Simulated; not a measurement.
# LaRu2Si2, a composed functional: a self-consistent calculation at fixed positions

Program: an electronic-structure code (development build), plane waves with its own PAW datasets. The cell matches entry 1538187 of the Crystallography Open Database, at 1.006 times its volume per atom.

## Input

Lengths are in Å, energies in eV and positions fractional. Keys for the starting density, mixing and convergence are left out.

```yaml
crystal:
  lattice:
    - [0.0, 4.227706, 0.0]
    - [4.227706, 0.0, 0.0]
    - [2.113853, 2.113853, -4.984858]
  atoms:
    - { symbol: La, position: [0.0, 0.0, 0.0] }
    - { symbol: Ru, position: [0.75, 0.25, 0.5] }
    - { symbol: Ru, position: [0.25, 0.75, 0.5] }
    - { symbol: Si, position: [0.375, 0.375, 0.25] }
    - { symbol: Si, position: [0.625, 0.625, 0.75] }
kpoints:
  mp_grid: { grid: [3, 3, 2], shift: [0, 0, 0] }
magnetization:
  spin_polarized: false
scf:
  occupations: { method: fermi_dirac }
hamiltonian:
  pseudopotentials: { kind: paw }
  xc:
    exchange: pbe
    correlation: pbe
    exx: { coeff: 0.257, omega: 0.124 }
basis:
  ecutwfc: 420
```

## Result

The hybrid ran on the mesh above. Its free energy and density were then corrected to a 5×5×4 mesh, by adding the change that a PBE run showed between the two meshes.

- Free energy: -19292.8895 eV per cell, -3858.5779 eV per atom (its zero depends on the PAW datasets)
- Valence electrons: 51
- k-points at the start of the run: 8
- Spin: not polarised

Electrons near each atom are the smooth valence density's integral over a sphere (radii in Å: La 1.40, Ru 1.40, Si 1.40). The spheres may overlap, only waves up to 11 Å⁻¹ are summed, and the values aren't ionic charges.

| Atom | Electrons |
|---|---|
| La 1 | 8.18 |
| Ru 2 | 15.35 |
| Ru 3 | 15.35 |
| Si 4 | 3.76 |
| Si 5 | 3.76 |

Long-wave Fourier components of the smooth valence density, as its integral over the cell times exp(-iG·r), in electrons:

| h k l | d, Å | Re | Im |
|---|---|---|---|
| 0 0 1 | 4.985 | -19.3 | 0.00 |
| 0 1 0 | 3.892 | 3.12 | 0.00 |
| 0 1 1 | 3.892 | 3.11 | 0.00 |
| 1 0 0 | 3.892 | 3.12 | 0.00 |
| 1 0 1 | 3.892 | 3.11 | 0.00 |
| 1 1 1 | 2.989 | -13.3 | 0.00 |
| 1 -1 0 | 2.989 | -13.3 | 0.00 |
| 0 1 2 | 2.613 | 3.96 | 0.00 |
| 0 1 -1 | 2.613 | 3.97 | 0.00 |
| 1 0 2 | 2.613 | 3.96 | 0.00 |
| 1 0 -1 | 2.613 | 3.97 | 0.00 |
| 1 1 0 | 2.564 | 19.3 | 0.00 |
| 1 1 2 | 2.564 | 19.2 | 0.00 |
| 1 -1 1 | 2.564 | 19.2 | 0.00 |

This state isn't known to be the ground state.
